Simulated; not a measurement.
# RbZn4As3, r2SCAN: a self-consistent calculation at fixed positions

Program: an electronic-structure code (development build), plane waves with its own PAW datasets. The cell is strained, with displaced atoms. It was generated, and needn't be a real material.

## Input

Lengths are in Å, energies in eV and positions fractional. Keys for the starting density, mixing and convergence are left out.

```yaml
crystal:
  lattice:
    - [4.246629, -0.000694, 0.015489]
    - [-0.000694, 4.185609, 0.105983]
    - [0.03845, 0.263091, 10.262195]
  atoms:
    - { symbol: Rb, position: [0.002788, 0.016276, 0.495423] }
    - { symbol: Zn, position: [0.01269, 0.516608, 0.153996] }
    - { symbol: Zn, position: [0.506969, 0.986771, 0.16729] }
    - { symbol: Zn, position: [0.965254, 0.484402, 0.84486] }
    - { symbol: Zn, position: [0.51426, 0.98396, 0.832627] }
    - { symbol: As, position: [0.479141, 0.524592, 0.302043] }
    - { symbol: As, position: [0.50149, 0.495053, 0.699665] }
    - { symbol: As, position: [0.983497, 0.974334, 0.005101] }
kpoints:
  mp_grid: { grid: [4, 4, 2], shift: [0.0, 0.5, 0.5] }
magnetization:
  spin_polarized: false
scf:
  occupations: { method: fermi_dirac }
  lower_state_search: "off"
hamiltonian:
  pseudopotentials: { kind: paw }
  xc: r2scan
basis:
  ecutwfc: 500
```

## Result

- Free energy: -31177.1160 eV per cell, -3897.1395 eV per atom (its zero depends on the PAW datasets)
- Energy extrapolated to zero smearing: -31177.1145 eV per cell
- Valence electrons: 102
- k-points at the start of the run: 16
- Spin: not polarised

Electrons near each atom are the smooth valence density's integral over a sphere (radii in Å: Rb 1.40, Zn 1.40, As 1.40). The spheres may overlap, only waves up to 11 Å⁻¹ are summed, and the values aren't ionic charges.

| Atom | Electrons |
|---|---|
| Rb 1 | 7.47 |
| Zn 2 | 11.25 |
| Zn 3 | 11.27 |
| Zn 4 | 11.20 |
| Zn 5 | 11.22 |
| As 6 | 14.17 |
| As 7 | 14.16 |
| As 8 | 14.26 |

Long-wave Fourier components of the smooth valence density, as its integral over the cell times exp(-iG·r), in electrons:

| h k l | d, Å | Re | Im |
|---|---|---|---|
| 0 0 1 | 10.252 | 21.5 | -0.61 |
| 0 0 2 | 5.126 | -19.4 | -0.27 |
| 1 0 0 | 4.247 | -6.63 | 2.33 |
| 0 1 0 | 4.181 | -6.46 | 4.69 |
| 0 1 1 | 3.943 | 15.8 | 2.16 |
| 1 0 1 | 3.934 | 10.5 | 2.38 |
| 1 0 -1 | 3.913 | 19.0 | 3.89 |
| 0 1 -1 | 3.805 | 8.61 | 3.58 |
| 0 0 3 | 3.417 | -11.4 | -1.96 |
| 0 1 2 | 3.324 | 30.4 | -1.14 |
| 1 0 2 | 3.282 | 33.1 | 0.26 |
| 1 0 -2 | 3.258 | 36.5 | 1.73 |
| 0 1 -2 | 3.162 | 28.3 | -0.12 |
| 1 -1 0 | 2.980 | 0.61 | 3.65 |

This state isn't known to be the ground state.
